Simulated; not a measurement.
# GaS2Ag, a composed functional: a self-consistent calculation at fixed positions

Program: an electronic-structure code (development build), plane waves with its own PAW datasets. The cell is a known structure type with other elements put in, at an estimated volume. It was generated, and needn't be a real material.

## Input

Lengths are in Å, energies in eV and positions fractional. Keys for the starting density, mixing and convergence are left out.

```yaml
crystal:
  lattice:
    - [3.612769, 0.0, 0.0]
    - [-1.806384, 3.128755, 0.0]
    - [-1.806384, 1.042918, 7.071902]
  atoms:
    - { symbol: Ga, position: [0.0, 0.0, 0.0] }
    - { symbol: S, position: [0.73, 0.27, 0.19] }
    - { symbol: S, position: [0.274, 0.726, 0.822] }
    - { symbol: Ag, position: [0.155, 0.845, 0.465] }
kpoints:
  mp_grid: { grid: [6, 6, 3], shift: [0.0, 0.0, 0.5] }
magnetization:
  spin_polarized: false
scf:
  occupations: { method: fermi_dirac }
  lower_state_search: "off"
hamiltonian:
  pseudopotentials: { kind: paw }
  xc: { exchange: pbe, correlation: lda }
basis:
  ecutwfc: 420
```

## Result

- Free energy: -13300.2377 eV per cell, -3325.0594 eV per atom (its zero depends on the PAW datasets)
- Energy extrapolated to zero smearing: -13300.2375 eV per cell
- Valence electrons: 44
- k-points at the start of the run: 34
- Spin: not polarised

Electrons near each atom are the smooth valence density's integral over a sphere (radii in Å: Ga 1.40, S 1.32, Ag 1.40). The spheres may overlap, only waves up to 11 Å⁻¹ are summed, and the values aren't ionic charges.

| Atom | Electrons |
|---|---|
| Ga 1 | 12.09 |
| S 2 | 5.42 |
| S 3 | 5.45 |
| Ag 4 | 17.93 |

Long-wave Fourier components of the smooth valence density, as the integral over the cell of the density times exp(-iG·r), in electrons:

| h k l | d, Å | Re | Im |
|---|---|---|---|
| 0 0 1 | 7.072 | -0.94 | -3.95 |
| 0 0 2 | 3.536 | 17.9 | 6.30 |
| 1 0 0 | 3.095 | 15.7 | -10.7 |
| 0 1 0 | 3.095 | 15.7 | 10.7 |
| 1 -1 -1 | 3.095 | 15.7 | 10.7 |
| 0 1 1 | 3.001 | -0.79 | -11.6 |
| 1 0 -1 | 3.001 | -0.79 | 11.6 |
| 1 -1 0 | 3.001 | -0.79 | -11.6 |
| 0 1 -1 | 2.695 | 3.72 | -7.80 |
| 1 0 1 | 2.695 | 3.72 | 7.80 |
| 1 -1 -2 | 2.695 | 3.72 | -7.80 |
| 0 1 2 | 2.518 | 7.49 | 11.0 |
| 1 0 -2 | 2.518 | 7.49 | -11.0 |
| 1 -1 1 | 2.518 | 7.49 | 11.0 |

This state isn't known to be the ground state.
